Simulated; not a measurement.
# O4K2F2S2, a composed functional: a self-consistent calculation at fixed positions

Program: an electronic-structure code (development build), plane waves with its own PAW datasets. The cell is disordered. It was generated, and needn't be a real material.

## Input

Lengths are in Å, energies in eV and positions fractional. Keys for the starting density, mixing and convergence are left out.

```yaml
crystal:
  lattice:
    - [5.775727, -0.442419, 0.117162]
    - [0.017672, 5.341122, 0.014633]
    - [-0.346815, -0.301169, 6.420854]
  atoms:
    - { symbol: O, position: [0.418744, 0.086335, 0.813522] }
    - { symbol: O, position: [0.116413, 0.866871, 0.64517] }
    - { symbol: O, position: [0.592407, 0.434668, 0.403889] }
    - { symbol: O, position: [0.500854, 0.691166, 0.746902] }
    - { symbol: K, position: [0.892728, 0.344064, 0.773413] }
    - { symbol: K, position: [0.722065, 0.934612, 0.248075] }
    - { symbol: F, position: [0.311742, 0.316395, 0.536523] }
    - { symbol: F, position: [0.280819, 0.205189, 0.10013] }
    - { symbol: S, position: [0.204967, 0.789238, 0.039611] }
    - { symbol: S, position: [0.064835, 0.451169, 0.296562] }
kpoints:
  mp_grid: { grid: [3, 4, 3], shift: [0.0, 0.0, 0.0] }
magnetization:
  spin_polarized: false
scf:
  occupations: { method: fermi_dirac, width: 0.0795 }
  lower_state_search: "off"
hamiltonian:
  pseudopotentials: { kind: paw }
  xc:
    exchange: { pbe: { weight: 1.0, kappa: 0.713, mu: 0.2039 } }
    correlation: pbesol
basis:
  ecutwfc: 420
```

## Result

- Free energy: -8738.7016 eV per cell, -873.8702 eV per atom (its zero depends on the PAW datasets)
- Energy extrapolated to zero smearing: -8738.5443 eV per cell
- Valence electrons: 68
- k-points at the start of the run: 19
- Spin: not polarised

Electrons near each atom are the smooth valence density's integral over a sphere (radii in Å: O 0.95, K 1.40, F 0.96, S 1.32). The spheres may overlap, only waves up to 11 Å⁻¹ are summed, and the values aren't ionic charges.

| Atom | Electrons |
|---|---|
| O 1 | 5.13 |
| O 2 | 5.16 |
| O 3 | 5.19 |
| O 4 | 5.12 |
| K 5 | 7.80 |
| K 6 | 7.80 |
| F 7 | 6.45 |
| F 8 | 6.52 |
| S 9 | 4.75 |
| S 10 | 4.79 |

Long-wave Fourier components of the smooth valence density, as its integral over the cell times exp(-iG·r), in electrons:

| h k l | d, Å | Re | Im |
|---|---|---|---|
| 0 0 1 | 6.427 | -2.69 | 3.72 |
| 1 0 0 | 5.775 | -4.64 | -10.4 |
| 0 1 0 | 5.321 | -0.20 | -8.00 |
| 1 0 -1 | 4.369 | -2.67 | -2.00 |
| 1 0 1 | 4.226 | 5.94 | -3.98 |
| 0 1 -1 | 4.196 | 9.82 | 2.22 |
| 1 -1 0 | 4.067 | 3.24 | -3.09 |
| 0 1 1 | 4.008 | 7.34 | 1.70 |
| 1 1 0 | 3.776 | -6.19 | -1.48 |
| 1 -1 1 | 3.456 | -2.49 | -6.80 |
| 1 -1 -1 | 3.418 | -11.5 | 7.74 |
| 1 1 -1 | 3.336 | -17.9 | -10.9 |
| 0 0 2 | 3.214 | -10.8 | -3.38 |
| 1 1 1 | 3.180 | 6.35 | 1.72 |

This state isn't known to be the ground state.
